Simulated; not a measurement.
# CuO2Ca2Cl2, r2SCAN +U: a self-consistent calculation at fixed positions

Program: an electronic-structure code (development build), plane waves with its own PAW datasets. The cell is a known structure type with other elements put in, then strained and with its atoms displaced. It was generated, and needn't be a real material.

## Input

Lengths are in Å, energies in eV and positions fractional. Keys for the starting density, mixing and convergence are left out.

```yaml
crystal:
  lattice:
    - [0.016111, 3.846265, 0.069055]
    - [3.790222, 0.016111, -0.018023]
    - [1.943315, 1.777359, -8.405841]
  atoms:
    - { symbol: Cu, position: [0.996601, 0.987496, 0.002726], spin: 1.0 }
    - { symbol: O, position: [0.491322, 0.010283, 0.9911] }
    - { symbol: O, position: [0.975315, 0.498911, 0.00911] }
    - { symbol: Ca, position: [0.426923, 0.386991, 0.179743] }
    - { symbol: Ca, position: [0.581475, 0.626879, 0.820473] }
    - { symbol: Cl, position: [0.195817, 0.147157, 0.662291] }
    - { symbol: Cl, position: [0.827918, 0.83737, 0.343983] }
kpoints:
  mp_grid: { grid: [5, 5, 2], shift: [0.0, 0.0, 0.0] }
magnetization:
  spin_polarized: true
scf:
  occupations: { method: fermi_dirac }
hamiltonian:
  pseudopotentials: { kind: paw }
  xc: r2scan
  hubbard:
    projectors: all-electron-ortho-atomic
    sites: [{ species: Cu, l: d, u_eff: 3.0 }, { species: O, l: p, u_eff: 3.6 }]
basis:
  ecutwfc: 500
```

## Result

- Free energy: -13587.1244 eV per cell, -1941.0178 eV per atom (its zero depends on the PAW datasets)
- Energy extrapolated to zero smearing: -13587.1214 eV per cell
- Valence electrons: 65
- k-points at the start of the run: 26
- Spin: collinear
- Total spin moment of the cell: about 1.0 μB

Electrons near each atom are the smooth valence density's integral over a sphere (radii in Å: Cu 1.40, O 0.95, Ca 1.40, Cl 1.28). The spheres may overlap, only waves up to 11 Å⁻¹ are summed, and the values aren't ionic charges. The spin moments are the program's own, from other spheres that don't overlap.

| Atom | Electrons | Spin moment, μB |
|---|---|---|
| Cu 1 | 19.36 | 0.73 |
| O 2 | 5.83 | 0.13 |
| O 3 | 5.84 | 0.12 |
| Ca 4 | 8.47 | 0.00 |
| Ca 5 | 8.49 | 0.00 |
| Cl 6 | 6.24 | 0.00 |
| Cl 7 | 6.23 | 0.00 |

Long-wave Fourier components of the smooth valence density, as the integral over the cell of the density times exp(-iG·r), in electrons:

| h k l | d, Å | Re | Im |
|---|---|---|---|
| 0 0 1 | 8.427 | 30.6 | -0.18 |
| 0 0 2 | 4.213 | 13.9 | -0.39 |
| 1 0 0 | 3.778 | 7.68 | 0.89 |
| 1 0 1 | 3.719 | 10.2 | -0.21 |
| 0 1 1 | 3.705 | 7.00 | 1.83 |
| 0 1 0 | 3.690 | 11.2 | 1.52 |
| 1 0 -1 | 3.228 | 7.40 | 2.05 |
| 0 1 2 | 3.156 | 6.33 | 1.36 |
| 0 1 -1 | 3.128 | 10.6 | -0.15 |
| 1 0 2 | 3.120 | 9.51 | 0.00 |
| 0 0 3 | 2.809 | 18.5 | -1.09 |
| 1 1 1 | 2.711 | 21.3 | -0.50 |
| 1 -1 0 | 2.687 | 20.8 | -2.49 |
| 1 1 0 | 2.595 | 5.51 | 0.55 |

This state isn't known to be the ground state.
